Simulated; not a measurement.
# P2Li6, PBEsol: a self-consistent calculation at fixed positions

Program: an electronic-structure code (development build), plane waves with its own PAW datasets. The cell is strained, with displaced atoms. It was generated, and needn't be a real material.

## Input

Lengths are in Å, energies in eV and positions fractional. Keys for the starting density, mixing and convergence are left out.

```yaml
crystal:
  lattice:
    - [2.003265, 3.596435, 0.055464]
    - [-2.096749, 3.650408, -0.007182]
    - [0.11135, 0.049547, 7.423309]
  atoms:
    - { symbol: P, position: [0.339937, 0.330999, 0.249205] }
    - { symbol: P, position: [0.681175, 0.665281, 0.751167] }
    - { symbol: Li, position: [0.999169, 0.992039, 0.24602] }
    - { symbol: Li, position: [0.005852, 0.999888, 0.746206] }
    - { symbol: Li, position: [0.327396, 0.333224, 0.583105] }
    - { symbol: Li, position: [0.67021, 0.676882, 0.079458] }
    - { symbol: Li, position: [0.329291, 0.33565, 0.907727] }
    - { symbol: Li, position: [0.668109, 0.663713, 0.416541] }
kpoints:
  mp_grid: { grid: [5, 5, 3], shift: [0.0, 0.5, 0.5] }
magnetization:
  spin_polarized: false
scf:
  occupations: { method: fermi_dirac, width: 0.0176 }
  lower_state_search: "off"
hamiltonian:
  pseudopotentials: { kind: paw }
  xc: pbesol
basis:
  ecutwfc: 420
```

## Result

- Free energy: -2703.6480 eV per cell, -337.9560 eV per atom (its zero depends on the PAW datasets)
- Energy extrapolated to zero smearing: -2703.6480 eV per cell
- Valence electrons: 28
- k-points at the start of the run: 38
- Spin: not polarised

Electrons near each atom are the smooth valence density's integral over a sphere (radii in Å: P 1.39, Li 1.40). The spheres may overlap, only waves up to 11 Å⁻¹ are summed, and the values aren't ionic charges.

| Atom | Electrons |
|---|---|
| P 1 | 4.55 |
| P 2 | 4.58 |
| Li 3 | 3.09 |
| Li 4 | 3.09 |
| Li 5 | 2.89 |
| Li 6 | 2.89 |
| Li 7 | 2.89 |
| Li 8 | 2.87 |

Long-wave Fourier components of the smooth valence density, as its integral over the cell times exp(-iG·r), in electrons:

| h k l | d, Å | Re | Im |
|---|---|---|---|
| 0 0 1 | 7.420 | 0.01 | 0.17 |
| 0 0 2 | 3.710 | -5.69 | -0.02 |
| 1 1 0 | 3.622 | -3.03 | 0.23 |
| 0 1 0 | 3.608 | -2.59 | 0.13 |
| 1 0 0 | 3.527 | -2.27 | 0.08 |
| 1 1 1 | 3.273 | 0.50 | -0.23 |
| 0 1 -1 | 3.270 | 0.42 | 0.32 |
| 1 1 -1 | 3.237 | -0.61 | 0.29 |
| 1 0 1 | 3.227 | -0.23 | 0.32 |
| 0 1 1 | 3.219 | -0.09 | 0.00 |
| 1 0 -1 | 3.145 | 0.07 | -0.10 |
| 0 1 -2 | 2.613 | -3.98 | 0.52 |
| 1 1 2 | 2.610 | -3.94 | -0.38 |
| 1 0 2 | 2.599 | -3.92 | -0.10 |

This state isn't known to be the ground state.
